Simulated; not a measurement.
# CoSmNi2Te2Zn, r2SCAN: a self-consistent calculation at fixed positions

Program: an electronic-structure code (development build), plane waves with its own PAW datasets. The cell is a stack of two films. It was generated, and needn't be a real material.

## Input

Lengths are in Å, energies in eV and positions fractional. Keys for the starting density, mixing and convergence are left out.

```yaml
crystal:
  lattice:
    - [3.656667, 0.038906, 0.040401]
    - [0.038906, 3.498359, -0.025116]
    - [0.140787, -0.087523, 11.945681]
  atoms:
    - { symbol: Co, position: [0.094568, 0.087442, 0.199268], spin: 3.0 }
    - { symbol: Sm, position: [0.598721, 0.592252, 0.063634], spin: 5.0 }
    - { symbol: Ni, position: [0.984417, 0.469509, 0.369556], spin: 2.0 }
    - { symbol: Ni, position: [0.522909, 0.007486, 0.696056], spin: 2.0 }
    - { symbol: Te, position: [0.512996, 0.472823, 0.552419], spin: 0.0 }
    - { symbol: Te, position: [0.035778, 0.000223, 0.54234], spin: 0.0 }
    - { symbol: Zn, position: [0.072214, 0.482896, 0.864342], spin: 0.0 }
kpoints:
  mp_grid: { grid: [5, 5, 2], shift: [0.0, 0.5, 0.0] }
magnetization:
  spin_polarized: true
scf:
  occupations: { method: gaussian, width: 0.0164 }
hamiltonian:
  pseudopotentials: { kind: paw }
  xc: r2scan
basis:
  ecutwfc: 500
```

## Result

- Free energy: -42385.3161 eV per cell, -6055.0452 eV per atom (its zero depends on the PAW datasets)
- Energy extrapolated to zero smearing: -42385.3158 eV per cell
- Valence electrons: 113
- k-points at the start of the run: 26
- Spin: collinear
- Total spin moment of the cell: about 4.1 μB

Electrons near each atom are the smooth valence density's integral over a sphere (radii in Å: Co 1.39, Sm 1.40, Ni 1.38, Te 1.40, Zn 1.40). The spheres may overlap, only waves up to 11 Å⁻¹ are summed, and the values aren't ionic charges. The spin moments are the program's own, from other spheres that don't overlap.

| Atom | Electrons | Spin moment, μB |
|---|---|---|
| Co 1 | 16.16 | -1.95 |
| Sm 2 | 13.76 | 5.70 |
| Ni 3 | 17.37 | -0.32 |
| Ni 4 | 17.71 | -0.04 |
| Te 5 | 14.88 | 0.00 |
| Te 6 | 14.85 | 0.00 |
| Zn 7 | 10.95 | 0.01 |

Long-wave Fourier components of the smooth valence density, as its integral over the cell times exp(-iG·r), in electrons:

| h k l | d, Å | Re | Im |
|---|---|---|---|
| 0 0 1 | 11.942 | -20.3 | -0.22 |
| 0 0 2 | 5.971 | 3.58 | -17.2 |
| 0 0 3 | 3.981 | -5.10 | 3.42 |
| 1 0 0 | 3.655 | 11.3 | -3.77 |
| 1 0 1 | 3.518 | -6.00 | -26.2 |
| 0 1 0 | 3.498 | -5.50 | -7.89 |
| 1 0 -1 | 3.473 | -0.96 | 26.2 |
| 0 1 -1 | 3.370 | -0.63 | -3.21 |
| 0 1 1 | 3.343 | -9.81 | 14.7 |
| 1 0 2 | 3.150 | -1.76 | 37.4 |
| 1 0 -2 | 3.086 | -6.69 | -23.1 |
| 0 1 -2 | 3.038 | -23.2 | 38.9 |
| 0 1 2 | 2.998 | -19.9 | -22.4 |
| 0 0 4 | 2.986 | -8.68 | -4.56 |

This state isn't known to be the ground state. An open f shell has many self-consistent states, and a run often ends in a higher one.
